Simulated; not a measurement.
# Tb2F9Hg, r2SCAN: a self-consistent calculation at fixed positions

Program: an electronic-structure code (development build), plane waves with its own PAW datasets. The cell is a crystal's, with a point defect. It was generated, and needn't be a real material.

## Input

Lengths are in Å, energies in eV and positions fractional. Keys for the starting density, mixing and convergence are left out.

```yaml
crystal:
  lattice:
    - [2.534551, 4.374098, -0.024728]
    - [-2.588471, 4.405228, -0.049864]
    - [0.058145, -2.995265, 8.125962]
  atoms:
    - { symbol: Tb, position: [0.139726, 0.159276, 0.44714] }
    - { symbol: Tb, position: [0.845839, 0.86886, 0.566499] }
    - { symbol: F, position: [0.569891, 0.085059, 0.221298] }
    - { symbol: F, position: [0.582206, 0.569243, 0.259345] }
    - { symbol: F, position: [0.086872, 0.563339, 0.270761] }
    - { symbol: F, position: [0.419715, 0.898822, 0.755339] }
    - { symbol: F, position: [0.932926, 0.422581, 0.755136] }
    - { symbol: F, position: [0.443007, 0.403267, 0.713947] }
    - { symbol: F, position: [0.29541, 0.342074, 0.006002] }
    - { symbol: F, position: [0.612559, 0.709671, 0.995647] }
    - { symbol: Hg, position: [0.004849, 0.996307, 0.99425] }
    - { symbol: F, position: [0.529147, 0.52037, 0.507979] }
kpoints:
  mp_grid: { grid: [4, 4, 3], shift: [0.5, 0.0, 0.0] }
magnetization:
  spin_polarized: false
scf:
  occupations: { method: fermi_dirac }
  lower_state_search: standard
hamiltonian:
  pseudopotentials: { kind: paw }
  xc: r2scan
total_charge: -2
basis:
  ecutwfc: 500
```

## Result

- Free energy: -40997.3056 eV per cell, -3416.4421 eV per atom (its zero depends on the PAW datasets)
- Energy extrapolated to zero smearing: -40997.0123 eV per cell
- Valence electrons: 123
- k-points at the start of the run: 24
- Spin: not polarised

Electrons near each atom are the smooth valence density's integral over a sphere (radii in Å: Tb 1.40, F 0.96, Hg 1.40). The spheres may overlap, only waves up to 11 Å⁻¹ are summed, and the values aren't ionic charges.

| Atom | Electrons |
|---|---|
| Tb 1 | 16.69 |
| Tb 2 | 16.69 |
| F 3 | 6.59 |
| F 4 | 6.63 |
| F 5 | 6.64 |
| F 6 | 6.63 |
| F 7 | 6.63 |
| F 8 | 6.66 |
| F 9 | 6.53 |
| F 10 | 6.53 |
| Hg 11 | 18.24 |
| F 12 | 6.69 |

Long-wave Fourier components of the smooth valence density, as its integral over the cell times exp(-iG·r), in electrons:

| h k l | d, Å | Re | Im |
|---|---|---|---|
| 0 0 1 | 8.100 | -7.66 | 2.31 |
| 0 1 0 | 4.362 | 9.61 | -0.47 |
| 1 1 -1 | 4.332 | 6.98 | -1.38 |
| 1 0 0 | 4.331 | 8.25 | -0.63 |
| 0 1 -1 | 4.200 | 7.54 | -0.49 |
| 1 0 -1 | 4.138 | 2.47 | -3.40 |
| 1 1 0 | 4.106 | 0.47 | -2.93 |
| 0 0 2 | 4.050 | 17.7 | -3.14 |
| 1 1 -2 | 3.587 | -6.70 | -1.85 |
| 1 0 1 | 3.564 | -3.77 | -1.93 |
| 0 1 1 | 3.560 | 0.41 | 4.02 |
| 0 1 -2 | 3.309 | 15.4 | 2.24 |
| 1 0 -2 | 3.263 | 9.02 | -7.71 |
| 1 1 1 | 3.230 | 7.85 | 1.50 |

This state isn't known to be the ground state.
